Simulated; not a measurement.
# AgTlNi2, PBE with spin-orbit coupling: a self-consistent calculation at fixed positions

Program: an electronic-structure code (development build), plane waves with its own PAW datasets. The cell is a known structure type with other elements put in, at an estimated volume. It was generated, and needn't be a real material.

## Input

Lengths are in Å, energies in eV and positions fractional. Keys for the starting density, mixing and convergence are left out.

```yaml
crystal:
  lattice:
    - [0.0, 3.307423, 0.0]
    - [3.307423, 0.0, 0.0]
    - [1.653711, 1.653711, -6.420787]
  atoms:
    - { symbol: Ag, position: [0.75, 0.25, 0.5] }
    - { symbol: Tl, position: [0.0, 0.0, 0.0] }
    - { symbol: Ni, position: [0.369, 0.369, 0.262], spin: 2, spin_axis: [0.242, 0.242, -0.93961] }
    - { symbol: Ni, position: [0.631, 0.631, 0.738], spin: 2, spin_axis: [0.242, 0.242, -0.93961] }
kpoints:
  mp_grid: { grid: [6, 6, 3], shift: [0.5, 0.5, 0.0] }
magnetization:
  noncollinear: true
  spin_orbit: true
scf:
  occupations: { method: fermi_dirac }
hamiltonian:
  pseudopotentials: { kind: paw_fr }
  xc: pbe
basis:
  ecutwfc: 420
```

## Result

- Free energy: -30749.2720 eV per cell, -7687.3180 eV per atom (its zero depends on the PAW datasets)
- Energy extrapolated to zero smearing: -30749.2139 eV per cell
- Valence electrons: 68
- k-points at the start of the run: 63
- Spin: spinor wavefunctions, with every site's spin moment under 0.01 μB

Electrons near each atom are the smooth valence density's integral over a sphere (radii in Å: Ag 1.40, Tl 1.40, Ni 1.38). The spheres may overlap, only waves up to 11 Å⁻¹ are summed, and the values aren't ionic charges.

| Atom | Electrons |
|---|---|
| Ag 1 | 18.47 |
| Tl 2 | 11.31 |
| Ni 3 | 17.69 |
| Ni 4 | 17.69 |

Long-wave Fourier components of the smooth valence density, as its integral over the cell times exp(-iG·r), in electrons:

| h k l | d, Å | Re | Im |
|---|---|---|---|
| 0 0 1 | 6.421 | -8.66 | 0.00 |
| 0 0 2 | 3.210 | -7.19 | 0.00 |
| 0 1 0 | 3.203 | -11.7 | -13.1 |
| 1 0 0 | 3.203 | -11.7 | 13.1 |
| 0 1 1 | 3.203 | -11.7 | 13.1 |
| 1 0 1 | 3.203 | -11.7 | -13.1 |
| 0 1 -1 | 2.617 | 25.7 | 11.2 |
| 1 0 -1 | 2.617 | 25.7 | -11.2 |
| 0 1 2 | 2.617 | 25.7 | -11.2 |
| 1 0 2 | 2.617 | 25.7 | 11.2 |
| 1 -1 0 | 2.339 | 18.5 | 0.00 |
| 1 1 1 | 2.339 | 18.5 | 0.00 |
| 1 1 0 | 2.197 | 12.2 | 0.00 |
| 1 -1 1 | 2.197 | 12.2 | 0.00 |

This state isn't known to be the ground state.
